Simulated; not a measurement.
# Si4Tb2, PBE +U: a self-consistent calculation at fixed positions

Program: an electronic-structure code (development build), plane waves with its own PAW datasets. The cell matches entry 1529988 of the Crystallography Open Database, at 0.989 times its volume per atom.

## Input

Lengths are in Å, energies in eV and positions fractional. Keys for the starting density, mixing and convergence are left out.

```yaml
crystal:
  lattice:
    - [3.83289249, 0.0, 0.0]
    - [-3.83289249, 6.63876507, 0.0]
    - [0.0, 0.0, 4.13079601]
  atoms:
    - { symbol: Si, position: [0.3333, 0.33335, 0.5] }
    - { symbol: Si, position: [0.3333, 0.83335, 0.5] }
    - { symbol: Si, position: [0.6666, 0.16665, 0.5] }
    - { symbol: Si, position: [0.6666, 0.66665, 0.5] }
    - { symbol: Tb, position: [0.0, 0.0, 0.0], spin: 6.0 }
    - { symbol: Tb, position: [0.0, 0.5, 0.0], spin: -6.0 }
kpoints:
  mp_grid: { grid: [5, 3, 4], shift: [0.0, 0.0, 0.0] }
magnetization:
  spin_polarized: true
scf:
  occupations: { method: fermi_dirac, width: 0.0218 }
hamiltonian:
  pseudopotentials: { kind: paw }
  xc: pbe
  hubbard:
    projectors: all-electron-ortho-atomic
    sites: [{ species: Tb, l: f, u_eff: 6.96 }]
basis:
  ecutwfc: 420
```

## Result

- Free energy: -22432.4486 eV per cell, -3738.7414 eV per atom (its zero depends on the PAW datasets)
- Energy extrapolated to zero smearing: -22432.4453 eV per cell
- Valence electrons: 54
- k-points at the start of the run: 24
- Spin: collinear
- Total spin moment of the cell: about 0.0 μB

Electrons near each atom are the smooth valence density's integral over a sphere (radii in Å: Si 1.40, Tb 1.40). The spheres may overlap, only waves up to 11 Å⁻¹ are summed, and the values aren't ionic charges. The spin moments are the program's own, from other spheres that don't overlap.

| Atom | Electrons | Spin moment, μB |
|---|---|---|
| Si 1 | 3.97 | 0.01 |
| Si 2 | 3.97 | -0.01 |
| Si 3 | 3.97 | -0.01 |
| Si 4 | 3.97 | 0.01 |
| Tb 5 | 16.85 | 6.07 |
| Tb 6 | 16.85 | -6.07 |

Long-wave Fourier components of the smooth valence density, as its integral over the cell times exp(-iG·r), in electrons:

| h k l | d, Å | Re | Im |
|---|---|---|---|
| 0 0 1 | 4.131 | 19.9 | 0.00 |
| 0 2 0 | 3.319 | 21.9 | 0.00 |
| 1 0 0 | 3.319 | 21.9 | 0.00 |
| 1 -2 0 | 3.319 | 21.9 | 0.00 |
| 0 2 1 | 2.587 | 21.5 | 0.00 |
| 0 2 -1 | 2.587 | 21.5 | 0.00 |
| 1 0 1 | 2.587 | 21.4 | 0.00 |
| 1 0 -1 | 2.587 | 21.4 | 0.00 |
| 1 -2 1 | 2.587 | 21.4 | 0.00 |
| 1 -2 -1 | 2.587 | 21.4 | 0.00 |
| 0 0 2 | 2.065 | 16.1 | 0.00 |
| 1 2 0 | 1.916 | 14.1 | 0.00 |
| 1 -4 0 | 1.916 | 14.0 | 0.00 |
| 2 -2 0 | 1.916 | 14.0 | 0.00 |

This state isn't known to be the ground state. An open f shell has many self-consistent states, and a run often ends in a higher one.
